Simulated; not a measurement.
# AsNd, r2SCAN: a self-consistent calculation at fixed positions

Program: an electronic-structure code (development build), plane waves with its own PAW datasets. The cell is a known structure type with other elements put in, then strained and with its atoms displaced. It was generated, and needn't be a real material.

## Input

Lengths are in Å, energies in eV and positions fractional. Keys for the starting density, mixing and convergence are left out.

```yaml
crystal:
  lattice:
    - [-0.059337, 3.073807, 3.072035]
    - [3.052676, -0.031463, 3.044161]
    - [3.045006, 3.038263, -0.023793]
  atoms:
    - { symbol: As, position: [0.011637, 0.986551, 0.959185] }
    - { symbol: Nd, position: [0.546545, 0.503542, 0.513585] }
kpoints:
  mp_grid: { grid: [5, 5, 5], shift: [0.0, 0.0, 0.0] }
magnetization:
  spin_polarized: false
scf:
  occupations: { method: tetrahedron }
hamiltonian:
  pseudopotentials: { kind: paw }
  xc: r2scan
basis:
  ecutwfc: 500
```

## Result

- Free energy: -12209.8388 eV per cell, -6104.9194 eV per atom (its zero depends on the PAW datasets)
- Valence electrons: 29
- k-points at the start of the run: 63
- Spin: not polarised

Electrons near each atom are the smooth valence density's integral over a sphere (radii in Å: As 1.40, Nd 1.40). The spheres may overlap, only waves up to 11 Å⁻¹ are summed, and the values aren't ionic charges.

| Atom | Electrons |
|---|---|
| As 1 | 14.20 |
| Nd 2 | 11.45 |

Long-wave Fourier components of the smooth valence density, as its integral over the cell times exp(-iG·r), in electrons:

| h k l | d, Å | Re | Im |
|---|---|---|---|
| 1 0 0 | 3.596 | 3.69 | 1.48 |
| 0 1 0 | 3.553 | 3.37 | 1.13 |
| 0 0 1 | 3.541 | 3.07 | 3.54 |
| 1 1 1 | 3.505 | 3.64 | 6.01 |
| 0 1 1 | 3.078 | 16.4 | 2.76 |
| 1 0 1 | 3.071 | 16.3 | -0.56 |
| 1 1 0 | 3.070 | 16.7 | -1.94 |
| 1 -1 0 | 2.198 | 11.5 | -2.27 |
| 1 0 -1 | 2.192 | 11.2 | -3.32 |
| 2 1 1 | 2.172 | 10.5 | -0.99 |
| 0 1 -1 | 2.170 | 11.4 | -1.07 |
| 1 2 1 | 2.155 | 10.6 | 1.08 |
| 1 1 2 | 2.151 | 9.95 | 2.05 |
| 1 -1 -1 | 1.875 | 3.39 | -2.11 |

This state isn't known to be the ground state.
